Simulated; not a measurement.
# Al2H6, a composed functional: a self-consistent calculation at fixed positions

Program: an electronic-structure code (development build), plane waves with its own PAW datasets. The cell is strained, with displaced atoms. It was generated, and needn't be a real material.

## Input

Lengths are in Å, energies in eV and positions fractional. Keys for the starting density, mixing and convergence are left out.

```yaml
crystal:
  lattice:
    - [4.288022, 0.031985, -0.006702]
    - [-2.116311, 3.657263, 0.04947]
    - [-2.140721, 1.255645, 3.787662]
  atoms:
    - { symbol: Al, position: [0.010697, 0.043361, 0.999676] }
    - { symbol: Al, position: [0.592284, 0.520064, 0.604008] }
    - { symbol: H, position: [0.935715, 0.769598, 0.766062] }
    - { symbol: H, position: [0.215989, 0.325225, 0.765478] }
    - { symbol: H, position: [0.669343, 0.045963, 0.842033] }
    - { symbol: H, position: [0.142255, 0.284683, 0.252351] }
    - { symbol: H, position: [0.769394, 0.650096, 0.215445] }
    - { symbol: H, position: [0.360394, 0.89201, 0.233551] }
kpoints:
  mp_grid: { grid: [5, 5, 5], shift: [0.5, 0.5, 0.0] }
magnetization:
  spin_polarized: false
scf:
  occupations: { method: methfessel_paxton, width: 0.2273 }
  lower_state_search: "off"
hamiltonian:
  pseudopotentials: { kind: paw }
  xc:
    exchange: { pbe: { weight: 1.0, kappa: 0.978, mu: 0.1013 } }
    correlation: lda
basis:
  ecutwfc: 420
```

## Result

- Free energy: -1157.5263 eV per cell, -144.6908 eV per atom (its zero depends on the PAW datasets)
- Energy extrapolated to zero smearing: -1157.5263 eV per cell
- Valence electrons: 12
- k-points at the start of the run: 63
- Spin: not polarised

Electrons near each atom are the smooth valence density's integral over a sphere (radii in Å: Al 1.40, H 0.66). The spheres may overlap, only waves up to 11 Å⁻¹ are summed, and the values aren't ionic charges.

| Atom | Electrons |
|---|---|
| Al 1 | 3.56 |
| Al 2 | 2.38 |
| H 3 | 0.83 |
| H 4 | 0.85 |
| H 5 | 0.86 |
| H 6 | 0.74 |
| H 7 | 0.75 |
| H 8 | 0.75 |

Long-wave Fourier components of the smooth valence density, as its integral over the cell times exp(-iG·r), in electrons:

| h k l | d, Å | Re | Im |
|---|---|---|---|
| 0 0 1 | 3.768 | 1.15 | 0.33 |
| 1 0 0 | 3.550 | 0.86 | 0.15 |
| 1 -1 -1 | 3.514 | 0.27 | -0.06 |
| 0 1 0 | 3.467 | 0.57 | 0.10 |
| 0 1 1 | 3.115 | 1.74 | -0.10 |
| 1 0 -1 | 3.098 | 1.53 | -0.04 |
| 1 -1 0 | 3.062 | 1.69 | 0.21 |
| 1 0 1 | 2.263 | -0.64 | 0.72 |
| 1 -1 -2 | 2.258 | -0.23 | 0.37 |
| 0 1 -1 | 2.213 | -0.16 | -0.26 |
| 2 -1 -1 | 2.144 | -2.02 | 0.18 |
| 1 1 0 | 2.140 | -2.00 | 0.27 |
| 1 -2 -1 | 2.112 | -0.93 | 0.09 |
| 0 1 2 | 1.947 | 0.35 | 0.23 |

This state isn't known to be the ground state.
